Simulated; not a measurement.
# CdRb, PBE: a self-consistent calculation at fixed positions

Program: an electronic-structure code (development build), plane waves with its own PAW datasets. The cell is a known structure type with other elements put in, then strained and with its atoms displaced. It was generated, and needn't be a real material.

## Input

Lengths are in Å, energies in eV and positions fractional. Keys for the starting density, mixing and convergence are left out.

```yaml
crystal:
  lattice:
    - [3.797363, 0.032151, 0.00392]
    - [0.032151, 4.038212, 0.075554]
    - [0.00392, 0.075554, 4.008454]
  atoms:
    - { symbol: Cd, position: [0.121942, 0.955595, 0.986535] }
    - { symbol: Rb, position: [0.530013, 0.438583, 0.430005] }
kpoints:
  mp_grid: { grid: [5, 5, 5], shift: [0.0, 0.0, 0.5] }
magnetization:
  spin_polarized: false
scf:
  occupations: { method: fermi_dirac }
  lower_state_search: "off"
hamiltonian:
  pseudopotentials: { kind: paw }
  xc: pbe
basis:
  ecutwfc: 420
```

## Result

- Free energy: -11521.0071 eV per cell, -5760.5036 eV per atom (its zero depends on the PAW datasets)
- Energy extrapolated to zero smearing: -11520.9774 eV per cell
- Valence electrons: 29
- k-points at the start of the run: 63
- Spin: not polarised

Electrons near each atom are the smooth valence density's integral over a sphere (radii in Å: Cd 1.40, Rb 1.40). The spheres may overlap, only waves up to 11 Å⁻¹ are summed, and the values aren't ionic charges.

| Atom | Electrons |
|---|---|
| Cd 1 | 18.74 |
| Rb 2 | 7.54 |

Long-wave Fourier components of the smooth valence density, as its integral over the cell times exp(-iG·r), in electrons:

| h k l | d, Å | Re | Im |
|---|---|---|---|
| 0 1 0 | 4.036 | 10.0 | 2.26 |
| 0 0 1 | 4.006 | 10.7 | -1.03 |
| 1 0 0 | 3.797 | 5.86 | -9.66 |
| 0 1 1 | 2.898 | 15.0 | 7.57 |
| 0 1 -1 | 2.791 | 16.3 | 2.27 |
| 1 1 0 | 2.788 | 14.9 | -5.25 |
| 1 0 1 | 2.758 | 13.4 | -7.07 |
| 1 0 -1 | 2.754 | 11.3 | -11.7 |
| 1 -1 0 | 2.743 | 9.39 | -12.9 |
| 1 1 1 | 2.318 | 7.78 | -5.89 |
| 1 -1 -1 | 2.290 | 3.17 | -7.44 |
| 1 1 -1 | 2.260 | 6.39 | -5.11 |
| 1 -1 1 | 2.238 | 3.50 | -8.26 |
| 0 2 0 | 2.018 | 9.28 | 6.26 |

This state isn't known to be the ground state.
